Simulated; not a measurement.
# N4Ti4I4, PBE: a self-consistent calculation at fixed positions

Program: an electronic-structure code (development build), plane waves with its own PAW datasets. The cell is a slab in vacuum. It was generated, and needn't be a real material.

## Input

Lengths are in Å, energies in eV and positions fractional. Keys for the starting density, mixing and convergence are left out.

```yaml
crystal:
  lattice:
    - [4.064336, 0.0, 0.0]
    - [0.006387, 3.593404, 0.0]
    - [0.0, 0.0, 26.02348]
  atoms:
    - { symbol: "N", position: [0.048262, 0.987466, 0.164462] }
    - { symbol: "N", position: [0.072835, 0.016522, 0.51908] }
    - { symbol: "N", position: [0.511028, 0.518299, 0.185097] }
    - { symbol: "N", position: [0.563226, 0.492608, 0.536664] }
    - { symbol: Ti, position: [0.007151, 0.512653, 0.205494] }
    - { symbol: Ti, position: [0.060923, 0.488634, 0.554014] }
    - { symbol: Ti, position: [0.51538, 0.98376, 0.150853] }
    - { symbol: Ti, position: [0.545646, 0.02388, 0.500854] }
    - { symbol: I, position: [0.048538, 0.043375, 0.288365] }
    - { symbol: I, position: [0.074933, 0.000454, 0.633219] }
    - { symbol: I, position: [0.495425, 0.501238, 0.069991] }
    - { symbol: I, position: [0.559459, 0.499804, 0.417336] }
kpoints:
  mp_grid: { grid: [5, 5, 1], shift: [0.5, 0.0, 0.0] }
magnetization:
  spin_polarized: false
scf:
  occupations: { method: fermi_dirac }
  lower_state_search: "off"
hamiltonian:
  pseudopotentials: { kind: paw }
  xc: pbe
basis:
  ecutwfc: 420
```

## Result

- Free energy: -41599.4438 eV per cell, -3466.6203 eV per atom (its zero depends on the PAW datasets)
- Energy extrapolated to zero smearing: -41599.4381 eV per cell
- Valence electrons: 136
- k-points at the start of the run: 13
- Spin: not polarised

Electrons near each atom are the smooth valence density's integral over a sphere (radii in Å: N 1.02, Ti 1.40, I 1.40). The spheres may overlap, only waves up to 11 Å⁻¹ are summed, and the values aren't ionic charges.

| Atom | Electrons |
|---|---|
| N 1 | 4.91 |
| N 2 | 4.96 |
| N 3 | 4.95 |
| N 4 | 4.94 |
| Ti 5 | 11.17 |
| Ti 6 | 11.44 |
| Ti 7 | 11.55 |
| Ti 8 | 11.40 |
| I 9 | 15.13 |
| I 10 | 15.16 |
| I 11 | 15.14 |
| I 12 | 15.13 |

Long-wave Fourier components of the smooth valence density, as the integral over the cell of the density times exp(-iG·r), in electrons:

| h k l | d, Å | Re | Im |
|---|---|---|---|
| 0 0 1 | 26.023 | -32.8 | -43.6 |
| 0 0 2 | 13.012 | 13.1 | -43.0 |
| 0 0 3 | 8.675 | -26.2 | 9.95 |
| 0 0 4 | 6.506 | -3.19 | -2.88 |
| 0 0 5 | 5.205 | -0.49 | -5.06 |
| 0 0 6 | 4.337 | 2.79 | -2.23 |
| 1 0 0 | 4.064 | -1.62 | -6.77 |
| 1 0 1 | 4.016 | -9.84 | 10.2 |
| 1 0 -1 | 4.016 | -16.0 | -7.90 |
| 1 0 2 | 3.880 | -40.1 | -0.92 |
| 1 0 -2 | 3.880 | -20.4 | 12.6 |
| 0 0 7 | 3.718 | -3.87 | -1.40 |
| 1 0 3 | 3.680 | 30.6 | 42.2 |
| 1 0 -3 | 3.680 | 5.85 | -55.3 |

This state isn't known to be the ground state.
